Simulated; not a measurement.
# CsCd4As3, LDA: a self-consistent calculation at fixed positions

Program: an electronic-structure code (development build), plane waves with its own PAW datasets. The cell is a known structure type with other elements put in, at an estimated volume. It was generated, and needn't be a real material.

## Input

Lengths are in Å, energies in eV and positions fractional. Keys for the starting density, mixing and convergence are left out.

```yaml
crystal:
  lattice:
    - [4.546252, 0.0, 0.0]
    - [-2.273126, 3.937173, 0.0]
    - [-2.273126, 1.312391, 12.510859]
  atoms:
    - { symbol: Cs, position: [0.5, 0.5, 0.5] }
    - { symbol: Cd, position: [0.08647, 0.91353, 0.25941] }
    - { symbol: Cd, position: [0.91353, 0.08647, 0.74059] }
    - { symbol: Cd, position: [0.30242, 0.69758, 0.90726] }
    - { symbol: Cd, position: [0.69758, 0.30242, 0.09274] }
    - { symbol: As, position: [0.231, 0.769, 0.693] }
    - { symbol: As, position: [0.769, 0.231, 0.307] }
    - { symbol: As, position: [0.0, 0.0, 0.0] }
kpoints:
  mp_grid: { grid: [5, 5, 2], shift: [0.0, 0.0, 0.0] }
magnetization:
  spin_polarized: false
scf:
  occupations: { method: fermi_dirac, width: 0.0236 }
  lower_state_search: "off"
hamiltonian:
  pseudopotentials: { kind: paw }
  xc: lda
basis:
  ecutwfc: 420
```

## Result

- Free energy: -52298.8906 eV per cell, -6537.3613 eV per atom (its zero depends on the PAW datasets)
- Energy extrapolated to zero smearing: -52298.8900 eV per cell
- Valence electrons: 134
- k-points at the start of the run: 18
- Spin: not polarised

Electrons near each atom are the smooth valence density's integral over a sphere (radii in Å: Cs 1.40, Cd 1.40, As 1.40). The spheres may overlap, only waves up to 11 Å⁻¹ are summed, and the values aren't ionic charges.

| Atom | Electrons |
|---|---|
| Cs 1 | 6.69 |
| Cd 2 | 18.74 |
| Cd 3 | 18.74 |
| Cd 4 | 18.68 |
| Cd 5 | 18.68 |
| As 6 | 14.05 |
| As 7 | 14.05 |
| As 8 | 13.96 |

Long-wave Fourier components of the smooth valence density, as its integral over the cell times exp(-iG·r), in electrons:

| h k l | d, Å | Re | Im |
|---|---|---|---|
| 0 0 1 | 12.511 | 26.2 | 0.00 |
| 0 0 2 | 6.255 | -21.8 | 0.00 |
| 0 0 3 | 4.170 | 28.4 | 0.00 |
| 0 1 0 | 3.916 | 26.5 | 0.00 |
| 1 0 0 | 3.916 | 26.5 | 0.00 |
| 1 -1 -1 | 3.916 | 26.5 | 0.00 |
| 0 1 1 | 3.853 | -16.6 | 0.00 |
| 1 0 -1 | 3.853 | -16.6 | 0.00 |
| 1 -1 0 | 3.853 | -16.6 | 0.00 |
| 0 1 -1 | 3.631 | 26.0 | 0.00 |
| 1 -1 -2 | 3.631 | 26.0 | 0.00 |
| 1 0 1 | 3.631 | 26.0 | 0.00 |
| 0 1 2 | 3.487 | -36.5 | 0.00 |
| 1 0 -2 | 3.487 | -36.5 | 0.00 |

This state isn't known to be the ground state.
